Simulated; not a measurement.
# Cs2O4H6, a composed functional: a self-consistent calculation at fixed positions

Program: an electronic-structure code (development build), plane waves with its own PAW datasets. The cell is a known structure type with other elements put in, at an estimated volume, with no exact symmetry. It was generated, and needn't be a real material.

## Input

Lengths are in Å, energies in eV and positions fractional. Keys for the starting density, mixing and convergence are left out.

```yaml
crystal:
  lattice:
    - [-3.914e-05, 4.41415296, -0.00058911]
    - [4.41448214, -3.914e-05, 0.00064631]
    - [2.20608092, 2.20809714, -7.79136514]
  atoms:
    - { symbol: Cs, position: [0.866153, 0.126065, 0.753749] }
    - { symbol: Cs, position: [0.124868, 0.874871, 0.252255] }
    - { symbol: O, position: [0.705172, 0.459212, 0.090428] }
    - { symbol: O, position: [0.457683, 0.708949, 0.59027] }
    - { symbol: O, position: [0.294723, 0.537791, 0.912066] }
    - { symbol: O, position: [0.542379, 0.303981, 0.411834] }
    - { symbol: H, position: [0.626717, 0.368564, 0.250192] }
    - { symbol: H, position: [0.379705, 0.634479, 0.744283] }
    - { symbol: H, position: [0.498435, 0.502271, 0.001588] }
    - { symbol: H, position: [0.501007, 0.993196, 0.500442] }
    - { symbol: H, position: [0.997793, 0.502869, 0.997528] }
    - { symbol: H, position: [0.491808, 0.496779, 0.500716] }
kpoints:
  mp_grid: { grid: [4, 4, 3], shift: [0.0, 0.0, 0.5] }
magnetization:
  spin_polarized: false
scf:
  occupations: { method: fermi_dirac, width: 0.0594 }
  lower_state_search: "off"
hamiltonian:
  pseudopotentials: { kind: paw }
  xc: { exchange: { rpw86: 0.31, slater: 0.69 }, correlation: lda }
basis:
  ecutwfc: 420
```

## Result

- Free energy: -13538.2027 eV per cell, -1128.1836 eV per atom (its zero depends on the PAW datasets)
- Energy extrapolated to zero smearing: -13538.2027 eV per cell
- Valence electrons: 48
- k-points at the start of the run: 26
- Spin: not polarised

Electrons near each atom are the smooth valence density's integral over a sphere (radii in Å: Cs 1.40, O 0.95, H 0.66). The spheres may overlap, only waves up to 11 Å⁻¹ are summed, and the values aren't ionic charges.

| Atom | Electrons |
|---|---|
| Cs 1 | 6.68 |
| Cs 2 | 6.68 |
| O 3 | 5.74 |
| O 4 | 5.76 |
| O 5 | 5.72 |
| O 6 | 5.73 |
| H 7 | 0.74 |
| H 8 | 0.75 |
| H 9 | 0.67 |
| H 10 | 0.66 |
| H 11 | 0.66 |
| H 12 | 0.68 |

Long-wave Fourier components of the smooth valence density, as its integral over the cell times exp(-iG·r), in electrons:

| h k l | d, Å | Re | Im |
|---|---|---|---|
| 0 0 1 | 7.791 | 0.06 | -0.01 |
| 0 1 0 | 4.248 | -8.70 | 0.04 |
| 1 0 1 | 4.247 | 8.22 | -0.13 |
| 0 1 1 | 4.247 | -8.11 | -0.03 |
| 1 0 0 | 4.247 | -8.69 | 0.18 |
| 0 0 2 | 3.896 | 1.33 | 0.18 |
| 0 1 -1 | 3.364 | -4.79 | -0.47 |
| 1 0 2 | 3.364 | -4.53 | 0.04 |
| 0 1 2 | 3.363 | -4.53 | -0.12 |
| 1 0 -1 | 3.363 | 4.97 | 0.27 |
| 1 -1 0 | 3.121 | 0.39 | 0.03 |
| 1 1 1 | 3.121 | -0.42 | -0.02 |
| 1 -1 1 | 2.898 | -15.9 | -0.22 |
| 1 1 0 | 2.897 | 15.7 | -0.03 |

This state isn't known to be the ground state.
